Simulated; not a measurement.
# Ba2Br2F2, a composed functional: a self-consistent calculation at fixed positions

Program: an electronic-structure code (development build), plane waves with its own PAW datasets. The cell is strained, with displaced atoms. It was generated, and needn't be a real material.

## Input

Lengths are in Å, energies in eV and positions fractional. Keys for the starting density, mixing and convergence are left out.

```yaml
crystal:
  lattice:
    - [4.549918, 0.012434, 0.000172]
    - [0.012434, 4.58269, -0.006973]
    - [0.000284, -0.01151, 7.512045]
  atoms:
    - { symbol: Ba, position: [0.222566, 0.24642, 0.185715] }
    - { symbol: Ba, position: [0.639732, 0.677155, 0.82529] }
    - { symbol: Br, position: [0.194902, 0.260965, 0.666154] }
    - { symbol: Br, position: [0.827286, 0.768373, 0.403393] }
    - { symbol: F, position: [0.727381, 0.162475, 0.97034] }
    - { symbol: F, position: [0.238313, 0.776536, 0.069586] }
kpoints:
  mp_grid: { grid: [4, 4, 3], shift: [0.0, 0.0, 0.5] }
magnetization:
  spin_polarized: false
scf:
  occupations: { method: cold, width: 0.2676 }
  lower_state_search: "off"
hamiltonian:
  pseudopotentials: { kind: paw }
  xc: { exchange: b88, correlation: lyp }
basis:
  ecutwfc: 420
```

## Result

- Free energy: -19160.2052 eV per cell, -3193.3675 eV per atom (its zero depends on the PAW datasets)
- Energy extrapolated to zero smearing: -19160.2052 eV per cell
- Valence electrons: 48
- k-points at the start of the run: 26
- Spin: not polarised

Electrons near each atom are the smooth valence density's integral over a sphere (radii in Å: Ba 1.40, Br 1.40, F 0.96). The spheres may overlap, only waves up to 11 Å⁻¹ are summed, and the values aren't ionic charges.

| Atom | Electrons |
|---|---|
| Ba 1 | 7.37 |
| Ba 2 | 7.37 |
| Br 3 | 6.15 |
| Br 4 | 6.12 |
| F 5 | 6.71 |
| F 6 | 6.74 |

Long-wave Fourier components of the smooth valence density, as its integral over the cell times exp(-iG·r), in electrons:

| h k l | d, Å | Re | Im |
|---|---|---|---|
| 0 0 1 | 7.512 | 11.5 | -0.03 |
| 0 1 0 | 4.583 | 2.19 | 0.25 |
| 1 0 0 | 4.550 | 0.73 | -1.58 |
| 0 1 -1 | 3.917 | 1.89 | 1.55 |
| 0 1 1 | 3.907 | 3.97 | -3.44 |
| 1 0 1 | 3.892 | -10.1 | -4.78 |
| 1 0 -1 | 3.892 | 2.22 | 3.09 |
| 0 0 2 | 3.756 | 2.81 | -1.71 |
| 1 1 0 | 3.238 | -1.24 | -0.19 |
| 1 -1 0 | 3.220 | 2.88 | 2.59 |
| 1 1 -1 | 2.975 | 7.64 | 1.12 |
| 1 1 1 | 2.971 | 13.4 | -0.35 |
| 1 -1 1 | 2.962 | -13.2 | 3.74 |
| 1 -1 -1 | 2.957 | -7.73 | -0.14 |

This state isn't known to be the ground state.
